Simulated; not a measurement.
# Mo6N10, r2SCAN: a self-consistent calculation at fixed positions

Program: an electronic-structure code (development build), plane waves with its own PAW datasets. The cell is strained, with displaced atoms. It was generated, and needn't be a real material.

## Input

Lengths are in Å, energies in eV and positions fractional. Keys for the starting density, mixing and convergence are left out.

```yaml
crystal:
  lattice:
    - [2.790541, -0.00273, 0.017313]
    - [1.398645, -3.574428, 0.009491]
    - [-0.088299, 0.003445, -14.406994]
  atoms:
    - { symbol: Mo, position: [0.288396, 0.407491, 0.897984] }
    - { symbol: Mo, position: [0.698048, 0.607616, 0.397979] }
    - { symbol: Mo, position: [0.693917, 0.596599, 0.09882] }
    - { symbol: Mo, position: [0.275119, 0.423138, 0.606965] }
    - { symbol: Mo, position: [0.000483, 0.999871, 0.751287] }
    - { symbol: Mo, position: [0.98951, 0.012679, 0.246862] }
    - { symbol: "N", position: [0.123012, 0.786444, 0.492117] }
    - { symbol: "N", position: [0.882534, 0.209107, 0.995857] }
    - { symbol: "N", position: [0.903963, 0.193648, 0.50654] }
    - { symbol: "N", position: [0.109106, 0.79713, 0.011445] }
    - { symbol: "N", position: [0.609069, 0.833458, 0.856299] }
    - { symbol: "N", position: [0.408225, 0.149865, 0.354489] }
    - { symbol: "N", position: [0.414841, 0.166028, 0.145393] }
    - { symbol: "N", position: [0.562237, 0.838466, 0.648338] }
    - { symbol: "N", position: [0.314403, 0.415041, 0.748019] }
    - { symbol: "N", position: [0.706266, 0.582513, 0.254719] }
kpoints:
  mp_grid: { grid: [7, 5, 2], shift: [0.5, 0.0, 0.0] }
magnetization:
  spin_polarized: false
scf:
  occupations: { method: methfessel_paxton, width: 0.0901 }
  lower_state_search: "off"
hamiltonian:
  pseudopotentials: { kind: paw }
  xc: r2scan
basis:
  ecutwfc: 500
```

## Result

- Free energy: -33657.9228 eV per cell, -2103.6202 eV per atom (its zero depends on the PAW datasets)
- Energy extrapolated to zero smearing: -33657.9218 eV per cell
- Valence electrons: 134
- k-points at the start of the run: 36
- Spin: not polarised

Electrons near each atom are the smooth valence density's integral over a sphere (radii in Å: Mo 1.40, N 1.02). The spheres may overlap, only waves up to 11 Å⁻¹ are summed, and the values aren't ionic charges.

| Atom | Electrons |
|---|---|
| Mo 1 | 13.20 |
| Mo 2 | 13.32 |
| Mo 3 | 13.38 |
| Mo 4 | 13.25 |
| Mo 5 | 13.49 |
| Mo 6 | 13.45 |
| N 7 | 5.24 |
| N 8 | 5.20 |
| N 9 | 5.11 |
| N 10 | 5.25 |
| N 11 | 5.07 |
| N 12 | 5.06 |
| N 13 | 5.09 |
| N 14 | 5.10 |
| N 15 | 5.25 |
| N 16 | 5.19 |

Long-wave Fourier components of the smooth valence density, as its integral over the cell times exp(-iG·r), in electrons:

| h k l | d, Å | Re | Im |
|---|---|---|---|
| 0 0 1 | 14.406 | 0.70 | 0.31 |
| 0 0 2 | 7.203 | -6.51 | -0.45 |
| 0 0 3 | 4.802 | 1.29 | -1.39 |
| 0 0 4 | 3.602 | -3.32 | 0.36 |
| 0 1 0 | 3.573 | -6.23 | 1.11 |
| 0 1 -1 | 3.468 | -5.45 | -0.12 |
| 0 1 1 | 3.468 | 5.24 | -2.31 |
| 0 1 -2 | 3.201 | -15.4 | 0.94 |
| 0 1 2 | 3.200 | -16.1 | 2.06 |
| 0 0 5 | 2.881 | -0.43 | -2.66 |
| 0 1 -3 | 2.867 | -11.5 | 1.19 |
| 0 1 3 | 2.866 | 8.34 | -0.31 |
| 1 1 0 | 2.601 | 2.85 | -0.53 |
| 1 0 0 | 2.598 | 2.79 | -0.30 |

This state isn't known to be the ground state.
